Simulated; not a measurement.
# Ge3VSe4, PBE: a self-consistent calculation at fixed positions

Program: an electronic-structure code (development build), plane waves with its own PAW datasets. The cell is a crystal's, with a point defect. It was generated, and needn't be a real material.

## Input

Lengths are in Å, energies in eV and positions fractional. Keys for the starting density, mixing and convergence are left out.

```yaml
crystal:
  lattice:
    - [4.417956, -0.009151, -0.004123]
    - [-0.022504, 10.906133, -0.019393]
    - [-0.003608, -0.0069, 3.872141]
  atoms:
    - { symbol: Ge, position: [0.125222, 0.107186, 0.166907] }
    - { symbol: Ge, position: [0.930462, 0.879798, 0.725811] }
    - { symbol: V, position: [0.658648, 0.377407, 0.791958] }
    - { symbol: Ge, position: [0.362361, 0.621827, 0.329139] }
    - { symbol: Se, position: [0.535566, 0.848907, 0.296324] }
    - { symbol: Se, position: [0.451025, 0.136165, 0.737029] }
    - { symbol: Se, position: [0.970251, 0.658481, 0.747979] }
    - { symbol: Se, position: [0.054701, 0.346082, 0.247116] }
kpoints:
  mp_grid: { grid: [4, 2, 5], shift: [0.5, 0.5, 0.0] }
magnetization:
  spin_polarized: false
scf:
  occupations: { method: fermi_dirac }
  lower_state_search: "off"
hamiltonian:
  pseudopotentials: { kind: paw }
  xc: pbe
basis:
  ecutwfc: 420
```

## Result

- Free energy: -37672.7547 eV per cell, -4709.0943 eV per atom (its zero depends on the PAW datasets)
- Energy extrapolated to zero smearing: -37672.5965 eV per cell
- Valence electrons: 119
- k-points at the start of the run: 20
- Spin: not polarised

Electrons near each atom are the smooth valence density's integral over a sphere (radii in Å: Ge 1.40, V 1.40, Se 1.40). The spheres may overlap, only waves up to 11 Å⁻¹ are summed, and the values aren't ionic charges.

| Atom | Electrons |
|---|---|
| Ge 1 | 12.88 |
| Ge 2 | 12.74 |
| V 3 | 11.64 |
| Ge 4 | 12.69 |
| Se 5 | 15.03 |
| Se 6 | 15.12 |
| Se 7 | 15.06 |
| Se 8 | 14.99 |

Long-wave Fourier components of the smooth valence density, as its integral over the cell times exp(-iG·r), in electrons:

| h k l | d, Å | Re | Im |
|---|---|---|---|
| 0 1 0 | 10.906 | 3.68 | 2.63 |
| 0 2 0 | 5.453 | -12.9 | -1.15 |
| 1 0 0 | 4.418 | 5.45 | -6.36 |
| 1 -1 0 | 4.101 | 0.78 | -2.71 |
| 1 1 0 | 4.089 | -13.6 | -1.98 |
| 0 0 1 | 3.872 | -3.39 | 1.51 |
| 0 1 -1 | 3.653 | 3.86 | -14.2 |
| 0 1 1 | 3.645 | 0.40 | -9.78 |
| 0 3 0 | 3.635 | 4.02 | -4.40 |
| 1 -2 0 | 3.440 | 25.6 | -5.43 |
| 1 2 0 | 3.426 | -28.7 | 2.79 |
| 0 2 -1 | 3.163 | -4.97 | -0.94 |
| 0 2 1 | 3.152 | 9.00 | -1.36 |
| 1 0 -1 | 2.915 | 30.3 | -3.39 |

This state isn't known to be the ground state.
